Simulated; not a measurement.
# I3CsGe, r2SCAN: a self-consistent calculation at fixed positions

Program: an electronic-structure code (development build), plane waves with its own PAW datasets. The cell matches entry 4123710 of the Crystallography Open Database, at 1.008 times its volume per atom.

## Input

Lengths are in Å, energies in eV and positions fractional. Keys for the starting density, mixing and convergence are left out.

```yaml
crystal:
  lattice:
    - [4.189823, 2.418991, 3.545674]
    - [-4.189823, 2.418991, 3.545674]
    - [0.0, -4.837992, 3.545674]
  atoms:
    - { symbol: I, position: [0.50693, 0.99874, 0.50693] }
    - { symbol: I, position: [0.50693, 0.50693, 0.99874] }
    - { symbol: I, position: [0.99874, 0.50693, 0.50693] }
    - { symbol: Cs, position: [0.01, 0.01, 0.01] }
    - { symbol: Ge, position: [0.53943, 0.53943, 0.53943] }
kpoints:
  mp_grid: { grid: [3, 3, 3], shift: [0.0, 0.0, 0.0] }
magnetization:
  spin_polarized: false
scf:
  occupations: { method: tetrahedron }
  lower_state_search: "off"
hamiltonian:
  pseudopotentials: { kind: paw }
  xc: r2scan
basis:
  ecutwfc: 500
```

## Result

- Free energy: -32577.7126 eV per cell, -6515.5425 eV per atom (its zero depends on the PAW datasets)
- Valence electrons: 74
- k-points at the start of the run: 6
- Spin: not polarised

Electrons near each atom are the smooth valence density's integral over a sphere (radii in Å: I 1.40, Cs 1.40, Ge 1.40). The spheres may overlap, only waves up to 11 Å⁻¹ are summed, and the values aren't ionic charges.

| Atom | Electrons |
|---|---|
| I 1 | 15.10 |
| I 2 | 15.10 |
| I 3 | 15.10 |
| Cs 4 | 6.64 |
| Ge 5 | 12.56 |

Long-wave Fourier components of the smooth valence density, as its integral over the cell times exp(-iG·r), in electrons:

| h k l | d, Å | Re | Im |
|---|---|---|---|
| 0 0 1 | 5.995 | -20.2 | 4.01 |
| 0 1 0 | 5.995 | -20.2 | 4.01 |
| 1 0 0 | 5.995 | -20.2 | 4.01 |
| 1 0 1 | 4.290 | 1.85 | -6.16 |
| 0 1 1 | 4.290 | 1.85 | -6.16 |
| 1 1 0 | 4.290 | 1.85 | -6.16 |
| 0 1 -1 | 4.190 | 3.22 | 0.00 |
| 1 0 -1 | 4.190 | 3.22 | 0.00 |
| 1 -1 0 | 4.190 | 3.22 | 0.00 |
| 1 1 1 | 3.546 | 30.6 | 3.56 |
| 1 -1 1 | 3.434 | 27.5 | 1.39 |
| 1 1 -1 | 3.434 | 27.5 | 1.39 |
| 1 -1 -1 | 3.434 | 27.5 | -1.39 |
| 0 0 2 | 2.997 | 41.6 | -6.47 |

This state isn't known to be the ground state.
